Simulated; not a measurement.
# FeSc3C4, a composed functional: a self-consistent calculation at fixed positions

Program: an electronic-structure code (development build), plane waves with its own PAW datasets. The cell is a known structure type with other elements put in, at an estimated volume. It was generated, and needn't be a real material.

## Input

Lengths are in Å, energies in eV and positions fractional. Keys for the starting density, mixing and convergence are left out.

```yaml
crystal:
  lattice:
    - [0.0, 4.45554716, 0.0]
    - [3.45897925, 0.0, 0.0]
    - [1.72948912, 2.22777358, -6.10919954]
  atoms:
    - { symbol: Fe, position: [0.0, 0.5, 0.0] }
    - { symbol: Sc, position: [0.5, 0.0, 0.0] }
    - { symbol: Sc, position: [0.81198, 0.81198, 0.37604] }
    - { symbol: Sc, position: [0.18802, 0.18802, 0.62396] }
    - { symbol: C, position: [0.45857, 0.6248, 0.7504] }
    - { symbol: C, position: [0.79103, 0.6248, 0.7504] }
    - { symbol: C, position: [0.54143, 0.3752, 0.2496] }
    - { symbol: C, position: [0.20897, 0.3752, 0.2496] }
kpoints:
  mp_grid: { grid: [4, 5, 3], shift: [0.0, 0.0, 0.0] }
magnetization:
  spin_polarized: false
scf:
  occupations: { method: tetrahedron }
  lower_state_search: "off"
hamiltonian:
  pseudopotentials: { kind: paw }
  xc: { exchange: rpbe, correlation: lda }
basis:
  ecutwfc: 420
```

## Result

- Free energy: -12031.9070 eV per cell, -1503.9884 eV per atom (its zero depends on the PAW datasets)
- Valence electrons: 65
- k-points at the start of the run: 31
- Spin: not polarised

Electrons near each atom are the smooth valence density's integral over a sphere (radii in Å: Fe 1.40, Sc 1.40, C 1.06). The spheres may overlap, only waves up to 11 Å⁻¹ are summed, and the values aren't ionic charges.

| Atom | Electrons |
|---|---|
| Fe 1 | 16.09 |
| Sc 2 | 9.85 |
| Sc 3 | 9.75 |
| Sc 4 | 9.75 |
| C 5 | 4.08 |
| C 6 | 4.08 |
| C 7 | 4.08 |
| C 8 | 4.08 |

Long-wave Fourier components of the smooth valence density, as its integral over the cell times exp(-iG·r), in electrons:

| h k l | d, Å | Re | Im |
|---|---|---|---|
| 0 0 1 | 6.109 | 10.7 | 0.00 |
| 1 0 0 | 4.186 | 7.14 | 0.00 |
| 1 0 1 | 4.186 | 7.14 | 0.00 |
| 0 1 0 | 3.328 | -7.50 | 0.00 |
| 0 1 1 | 3.328 | -7.50 | 0.00 |
| 0 0 2 | 3.055 | 8.54 | 0.00 |
| 1 0 2 | 3.006 | -3.30 | 0.00 |
| 1 0 -1 | 3.006 | -3.30 | 0.00 |
| 1 1 1 | 2.732 | -0.59 | 0.00 |
| 1 -1 0 | 2.732 | -0.58 | 0.00 |
| 0 1 2 | 2.636 | -9.30 | 0.00 |
| 0 1 -1 | 2.636 | -9.30 | 0.00 |
| 1 1 0 | 2.494 | -23.2 | 0.00 |
| 1 1 2 | 2.494 | -23.2 | 0.00 |

This state isn't known to be the ground state.
